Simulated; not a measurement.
# ScHg, a composed functional: a self-consistent calculation at fixed positions

Program: an electronic-structure code (development build), plane waves with its own PAW datasets. The cell is a known structure type with other elements put in, then strained and with its atoms displaced. It was generated, and needn't be a real material.

## Input

Lengths are in Å, energies in eV and positions fractional. Keys for the starting density, mixing and convergence are left out.

```yaml
crystal:
  lattice:
    - [3.659194, 0.117725, -0.030697]
    - [0.117725, 3.543718, 0.069749]
    - [-0.030697, 0.069749, 3.567652]
  atoms:
    - { symbol: Sc, position: [0.110931, 0.931032, 0.995273] }
    - { symbol: Hg, position: [0.504175, 0.570829, 0.446986] }
kpoints:
  mp_grid: { grid: [3, 3, 3], shift: [0, 0, 0] }
magnetization:
  spin_polarized: false
scf:
  occupations: { method: cold, width: 0.092 }
hamiltonian:
  pseudopotentials: { kind: paw }
  xc:
    exchange: pbe
    correlation: pbe
    exx: { coeff: 0.26, omega: 0.179 }
basis:
  ecutwfc: 420
```

## Result

The hybrid ran on the mesh above. Its free energy and density were then corrected to a 5×5×5 mesh, by adding the change that a PBE run showed between the two meshes.

- Free energy: -15952.8512 eV per cell, -7976.4256 eV per atom (its zero depends on the PAW datasets)
- Valence electrons: 31
- k-points at the start of the run: 14
- Spin: not polarised

Electrons near each atom are the smooth valence density's integral over a sphere (radii in Å: Sc 1.40, Hg 1.40). The spheres may overlap, only waves up to 11 Å⁻¹ are summed, and the values aren't ionic charges.

| Atom | Electrons |
|---|---|
| Sc 1 | 9.50 |
| Hg 2 | 18.80 |

Long-wave Fourier components of the smooth valence density, as its integral over the cell times exp(-iG·r), in electrons:

| h k l | d, Å | Re | Im |
|---|---|---|---|
| 1 0 0 | 3.653 | -8.91 | -4.32 |
| 0 0 1 | 3.565 | -6.30 | -4.47 |
| 0 1 0 | 3.536 | -6.37 | 9.13 |
| 1 1 0 | 2.629 | 15.1 | -6.42 |
| 1 0 -1 | 2.576 | 14.1 | -7.35 |
| 0 1 1 | 2.562 | 15.4 | 1.19 |
| 1 0 1 | 2.527 | 14.2 | -0.04 |
| 0 1 -1 | 2.462 | 12.0 | -5.19 |
| 1 -1 0 | 2.461 | 11.5 | -0.42 |
| 1 1 1 | 2.132 | -4.03 | 0.11 |
| 1 1 -1 | 2.099 | -1.52 | 4.71 |
| 1 -1 -1 | 2.065 | -6.30 | -4.66 |
| 1 -1 1 | 1.988 | -3.64 | -8.83 |
| 2 0 0 | 1.826 | 7.21 | -3.81 |

This state isn't known to be the ground state.
